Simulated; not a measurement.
# WF6Cs2, r2SCAN: a self-consistent calculation at fixed positions

Program: an electronic-structure code (development build), plane waves with its own PAW datasets. The cell is a known structure type with other elements put in, then strained and with its atoms displaced. It was generated, and needn't be a real material.

## Input

Lengths are in Å, energies in eV and positions fractional. Keys for the starting density, mixing and convergence are left out.

```yaml
crystal:
  lattice:
    - [0.038213, 4.417456, 4.634746]
    - [4.4191, 0.119627, 4.553332]
    - [4.485707, 4.40265, 0.05302]
  atoms:
    - { symbol: W, position: [0.015921, 0.990621, 0.988461] }
    - { symbol: F, position: [0.762506, 0.23455, 0.264903] }
    - { symbol: F, position: [0.240974, 0.742119, 0.22882] }
    - { symbol: F, position: [0.241419, 0.732547, 0.758051] }
    - { symbol: F, position: [0.742843, 0.232271, 0.76022] }
    - { symbol: F, position: [0.217363, 0.266544, 0.750616] }
    - { symbol: F, position: [0.81238, 0.718558, 0.22749] }
    - { symbol: Cs, position: [0.275539, 0.247639, 0.235101] }
    - { symbol: Cs, position: [0.764229, 0.777153, 0.72556] }
kpoints:
  mp_grid: { grid: [4, 4, 4], shift: [0.0, 0.5, 0.0] }
magnetization:
  spin_polarized: false
scf:
  occupations: { method: fermi_dirac }
  lower_state_search: "off"
hamiltonian:
  pseudopotentials: { kind: paw }
  xc: r2scan
basis:
  ecutwfc: 500
```

## Result

- Free energy: -26632.8076 eV per cell, -2959.2008 eV per atom (its zero depends on the PAW datasets)
- Energy extrapolated to zero smearing: -26632.6379 eV per cell
- Valence electrons: 74
- k-points at the start of the run: 32
- Spin: not polarised

Electrons near each atom are the smooth valence density's integral over a sphere (radii in Å: W 1.40, F 0.96, Cs 1.40). The spheres may overlap, only waves up to 11 Å⁻¹ are summed, and the values aren't ionic charges.

| Atom | Electrons |
|---|---|
| W 1 | 11.91 |
| F 2 | 6.65 |
| F 3 | 6.69 |
| F 4 | 6.66 |
| F 5 | 6.66 |
| F 6 | 6.66 |
| F 7 | 6.67 |
| Cs 8 | 6.71 |
| Cs 9 | 6.71 |

Long-wave Fourier components of the smooth valence density, as its integral over the cell times exp(-iG·r), in electrons:

| h k l | d, Å | Re | Im |
|---|---|---|---|
| 1 1 1 | 5.218 | 10.9 | 0.54 |
| 1 0 0 | 5.155 | 14.8 | -1.27 |
| 0 0 1 | 5.136 | 12.0 | 0.84 |
| 0 1 0 | 5.032 | 9.79 | 0.41 |
| 1 1 0 | 4.566 | 12.1 | 5.18 |
| 0 1 1 | 4.432 | 11.3 | 3.28 |
| 1 0 1 | 4.348 | 11.9 | -2.70 |
| 2 1 1 | 3.197 | 3.87 | -3.51 |
| 1 0 -1 | 3.191 | 3.47 | -1.73 |
| 1 2 1 | 3.169 | 2.55 | 0.28 |
| 1 1 2 | 3.142 | 3.20 | 0.49 |
| 0 1 -1 | 3.102 | 2.48 | 0.34 |
| 1 -1 0 | 3.067 | 1.22 | -1.27 |
| 2 2 1 | 2.758 | 3.32 | -0.13 |

This state isn't known to be the ground state.
